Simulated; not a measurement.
# Ru2HoGe2, a composed functional: a self-consistent calculation at fixed positions

Program: an electronic-structure code (development build), plane waves with its own PAW datasets. The cell is a known structure type with other elements put in, at an estimated volume. It was generated, and needn't be a real material.

## Input

Lengths are in Å, energies in eV and positions fractional. Keys for the starting density, mixing and convergence are left out.

```yaml
crystal:
  lattice:
    - [0.0, 4.198177, 0.0]
    - [4.198177, 0.0, 0.0]
    - [2.099088, 2.099088, -4.83849]
  atoms:
    - { symbol: Ru, position: [0.75, 0.25, 0.5] }
    - { symbol: Ru, position: [0.25, 0.75, 0.5] }
    - { symbol: Ho, position: [0.0, 0.0, 0.0] }
    - { symbol: Ge, position: [0.375, 0.375, 0.25] }
    - { symbol: Ge, position: [0.625, 0.625, 0.75] }
kpoints:
  mp_grid: { grid: [5, 5, 4], shift: [0.5, 0.5, 0.0] }
magnetization:
  spin_polarized: false
scf:
  occupations: { method: fermi_dirac, width: 0.0107 }
  lower_state_search: "off"
hamiltonian:
  pseudopotentials: { kind: paw }
  xc: { exchange: slater, correlation: none }
basis:
  ecutwfc: 420
```

## Result

- Free energy: -30481.8629 eV per cell, -6096.3726 eV per atom (its zero depends on the PAW datasets)
- Energy extrapolated to zero smearing: -30481.8467 eV per cell
- Valence electrons: 81
- k-points at the start of the run: 33
- Spin: not polarised

Electrons near each atom are the smooth valence density's integral over a sphere (radii in Å: Ru 1.40, Ho 1.40, Ge 1.40). The spheres may overlap, only waves up to 11 Å⁻¹ are summed, and the values aren't ionic charges.

| Atom | Electrons |
|---|---|
| Ru 1 | 15.41 |
| Ru 2 | 15.41 |
| Ho 3 | 18.96 |
| Ge 4 | 13.63 |
| Ge 5 | 13.63 |

Long-wave Fourier components of the smooth valence density, as its integral over the cell times exp(-iG·r), in electrons:

| h k l | d, Å | Re | Im |
|---|---|---|---|
| 0 0 1 | 4.838 | -8.87 | 0.00 |
| 0 1 1 | 3.851 | 0.20 | 0.00 |
| 1 0 1 | 3.851 | 0.20 | 0.00 |
| 0 1 0 | 3.851 | 0.20 | 0.00 |
| 1 0 0 | 3.851 | 0.20 | 0.00 |
| 1 1 1 | 2.969 | 13.6 | 0.00 |
| 1 -1 0 | 2.969 | 13.6 | 0.00 |
| 0 1 -1 | 2.558 | 24.4 | 0.00 |
| 1 0 -1 | 2.558 | 24.4 | 0.00 |
| 0 1 2 | 2.558 | 24.4 | 0.00 |
| 1 0 2 | 2.558 | 24.4 | 0.00 |
| 1 1 0 | 2.530 | 27.9 | 0.00 |
| 1 1 2 | 2.530 | 27.9 | 0.00 |
| 1 -1 1 | 2.530 | 27.9 | 0.00 |

This state isn't known to be the ground state.
